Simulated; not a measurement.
# Se2EuRu2, revPBE: a self-consistent calculation at fixed positions

Program: an electronic-structure code (development build), plane waves with its own PAW datasets. The cell is a known structure type with other elements put in, at an estimated volume. It was generated, and needn't be a real material.

## Input

Lengths are in Å, energies in eV and positions fractional. Keys for the starting density, mixing and convergence are left out.

```yaml
crystal:
  lattice:
    - [0.0, 3.94978, 0.0]
    - [3.94978, 0.0, 0.0]
    - [1.97489, 1.97489, -6.800318]
  atoms:
    - { symbol: Se, position: [0.36, 0.36, 0.28] }
    - { symbol: Se, position: [0.64, 0.64, 0.72] }
    - { symbol: Eu, position: [0.0, 0.0, 0.0] }
    - { symbol: Ru, position: [0.75, 0.25, 0.5] }
    - { symbol: Ru, position: [0.25, 0.75, 0.5] }
kpoints:
  mp_grid: { grid: [5, 5, 3], shift: [0.5, 0.5, 0.5] }
magnetization:
  spin_polarized: false
scf:
  occupations: { method: gaussian, width: 0.0382 }
  lower_state_search: "off"
hamiltonian:
  pseudopotentials: { kind: paw }
  xc: revpbe
basis:
  ecutwfc: 420
```

## Result

- Free energy: -31483.5325 eV per cell, -6296.7065 eV per atom (its zero depends on the PAW datasets)
- Energy extrapolated to zero smearing: -31483.5220 eV per cell
- Valence electrons: 81
- k-points at the start of the run: 24
- Spin: not polarised

Electrons near each atom are the smooth valence density's integral over a sphere (radii in Å: Se 1.40, Eu 1.40, Ru 1.40). The spheres may overlap, only waves up to 11 Å⁻¹ are summed, and the values aren't ionic charges.

| Atom | Electrons |
|---|---|
| Se 1 | 15.32 |
| Se 2 | 15.32 |
| Eu 3 | 14.69 |
| Ru 4 | 15.33 |
| Ru 5 | 15.33 |

Long-wave Fourier components of the smooth valence density, as its integral over the cell times exp(-iG·r), in electrons:

| h k l | d, Å | Re | Im |
|---|---|---|---|
| 0 0 1 | 6.800 | -19.5 | 0.00 |
| 0 1 0 | 3.793 | -4.24 | 0.00 |
| 0 1 1 | 3.793 | -4.24 | 0.00 |
| 1 0 0 | 3.793 | -4.24 | 0.00 |
| 1 0 1 | 3.793 | -4.24 | 0.00 |
| 0 0 2 | 3.400 | 10.4 | 0.00 |
| 0 1 2 | 2.978 | 28.4 | 0.00 |
| 0 1 -1 | 2.978 | 28.4 | 0.00 |
| 1 0 2 | 2.978 | 28.4 | 0.00 |
| 1 0 -1 | 2.978 | 28.4 | 0.00 |
| 1 1 1 | 2.793 | 11.6 | 0.00 |
| 1 -1 0 | 2.793 | 11.6 | 0.00 |
| 1 1 0 | 2.583 | 21.3 | 0.00 |
| 1 1 2 | 2.583 | 21.3 | 0.00 |

A later search on this cell and these settings reached a state 9.8 meV per atom lower, so the state above isn't the ground state.
